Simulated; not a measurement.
# Mo2Al2B2, RPBE with spin-orbit coupling: a self-consistent calculation at fixed positions

Program: an electronic-structure code (development build), plane waves with its own PAW datasets. The cell matches entry 1528606 of the Crystallography Open Database, at 1.014 times its volume per atom.

## Input

Lengths are in Å, energies in eV and positions fractional. Keys for the starting density, mixing and convergence are left out.

```yaml
crystal:
  lattice:
    - [3.22683, 0.0, 0.0]
    - [1.613415, -7.024784, 0.0]
    - [0.0, 0.0, -3.116322]
  atoms:
    - { symbol: Mo, position: [0.0891, 0.8218, 0.75] }
    - { symbol: Mo, position: [0.9109, 0.1782, 0.25] }
    - { symbol: Al, position: [0.304, 0.392, 0.75] }
    - { symbol: Al, position: [0.696, 0.608, 0.25] }
    - { symbol: B, position: [0.465, 0.07, 0.75] }
    - { symbol: B, position: [0.535, 0.93, 0.25] }
kpoints:
  mp_grid: { grid: [6, 3, 6], shift: [0.5, 0.5, 0.0] }
magnetization:
  noncollinear: true
  spin_orbit: true
scf:
  occupations: { method: fermi_dirac, width: 0.0822 }
hamiltonian:
  pseudopotentials: { kind: paw_fr }
  xc: rpbe
basis:
  ecutwfc: 420
```

## Result

- Free energy: -11325.9154 eV per cell, -1887.6526 eV per atom (its zero depends on the PAW datasets)
- Energy extrapolated to zero smearing: -11325.9017 eV per cell
- Valence electrons: 40
- k-points at the start of the run: 36
- Spin: spinor wavefunctions, with every site's spin moment under 0.01 μB

Electrons near each atom are the smooth valence density's integral over a sphere (radii in Å: Mo 1.40, Al 1.40, B 1.15). The spheres may overlap, only waves up to 11 Å⁻¹ are summed, and the values aren't ionic charges.

| Atom | Electrons |
|---|---|
| Mo 1 | 12.97 |
| Mo 2 | 12.97 |
| Al 3 | 2.50 |
| Al 4 | 2.50 |
| B 5 | 3.24 |
| B 6 | 3.24 |

Long-wave Fourier components of the smooth valence density, as its integral over the cell times exp(-iG·r), in electrons:

| h k l | d, Å | Re | Im |
|---|---|---|---|
| 0 1 0 | 7.025 | 12.0 | 0.00 |
| 0 2 0 | 3.512 | -8.60 | 0.00 |
| 1 0 0 | 3.145 | 10.5 | 0.00 |
| 1 1 0 | 3.145 | 10.5 | 0.00 |
| 0 1 1 | 2.849 | -11.6 | 0.00 |
| 0 1 -1 | 2.849 | 11.6 | 0.00 |
| 1 2 0 | 2.657 | -2.81 | 0.00 |
| 1 -1 0 | 2.657 | -2.80 | 0.00 |
| 0 3 0 | 2.342 | -10.4 | 0.00 |
| 0 2 1 | 2.331 | -7.49 | 0.00 |
| 0 2 -1 | 2.331 | 7.49 | 0.00 |
| 1 0 1 | 2.214 | 5.73 | 0.00 |
| 1 0 -1 | 2.214 | -5.73 | 0.00 |
| 1 1 1 | 2.214 | -5.73 | 0.00 |

This state isn't known to be the ground state.
